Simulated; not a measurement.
# C2Li2, r2SCAN: a self-consistent calculation at fixed positions

Program: an electronic-structure code (development build), plane waves with its own PAW datasets. The cell is strained, with displaced atoms. It was generated, and needn't be a real material.

## Input

Lengths are in Å, energies in eV and positions fractional. Keys for the starting density, mixing and convergence are left out.

```yaml
crystal:
  lattice:
    - [-1.825884, 2.340837, 2.545051]
    - [3.609809, -0.024385, -0.006519]
    - [1.793625, 2.401198, -2.620391]
  atoms:
    - { symbol: C, position: [0.132242, 0.007621, 0.124517] }
    - { symbol: C, position: [0.893306, 0.966541, 0.873468] }
    - { symbol: Li, position: [0.736701, 0.225747, 0.287474] }
    - { symbol: Li, position: [0.211035, 0.727428, 0.723778] }
kpoints:
  mp_grid: { grid: [5, 6, 5], shift: [0.0, 0.5, 0.5] }
magnetization:
  spin_polarized: false
scf:
  occupations: { method: fermi_dirac, width: 0.0507 }
  lower_state_search: "off"
hamiltonian:
  pseudopotentials: { kind: paw }
  xc: r2scan
basis:
  ecutwfc: 500
```

## Result

- Free energy: -913.4985 eV per cell, -228.3746 eV per atom (its zero depends on the PAW datasets)
- Energy extrapolated to zero smearing: -913.4985 eV per cell
- Valence electrons: 14
- k-points at the start of the run: 75
- Spin: not polarised

Electrons near each atom are the smooth valence density's integral over a sphere (radii in Å: C 1.06, Li 1.40). The spheres may overlap, only waves up to 11 Å⁻¹ are summed, and the values aren't ionic charges.

| Atom | Electrons |
|---|---|
| C 1 | 4.50 |
| C 2 | 4.50 |
| Li 3 | 3.08 |
| Li 4 | 3.10 |

Long-wave Fourier components of the smooth valence density, as the integral over the cell of the density times exp(-iG·r), in electrons:

| h k l | d, Å | Re | Im |
|---|---|---|---|
| 0 0 1 | 3.547 | 3.07 | 0.06 |
| 1 0 0 | 3.435 | 4.25 | -0.27 |
| 1 -1 -1 | 2.963 | 5.15 | -0.80 |
| 0 1 0 | 2.952 | 4.82 | 0.39 |
| 1 -1 0 | 2.891 | 0.05 | -0.67 |
| 0 1 1 | 2.853 | -0.89 | -0.17 |
| 1 0 -1 | 2.578 | 0.71 | -1.04 |
| 1 0 1 | 2.370 | 3.24 | 0.41 |
| 0 1 -1 | 1.940 | 4.63 | 0.66 |
| 1 -1 -2 | 1.935 | 4.05 | 0.03 |
| 2 -1 -1 | 1.909 | 4.69 | 0.16 |
| 1 1 0 | 1.892 | 4.16 | 0.90 |
| 1 -1 1 | 1.875 | 1.15 | -0.08 |
| 0 1 2 | 1.857 | 0.97 | 0.07 |

This state isn't known to be the ground state.
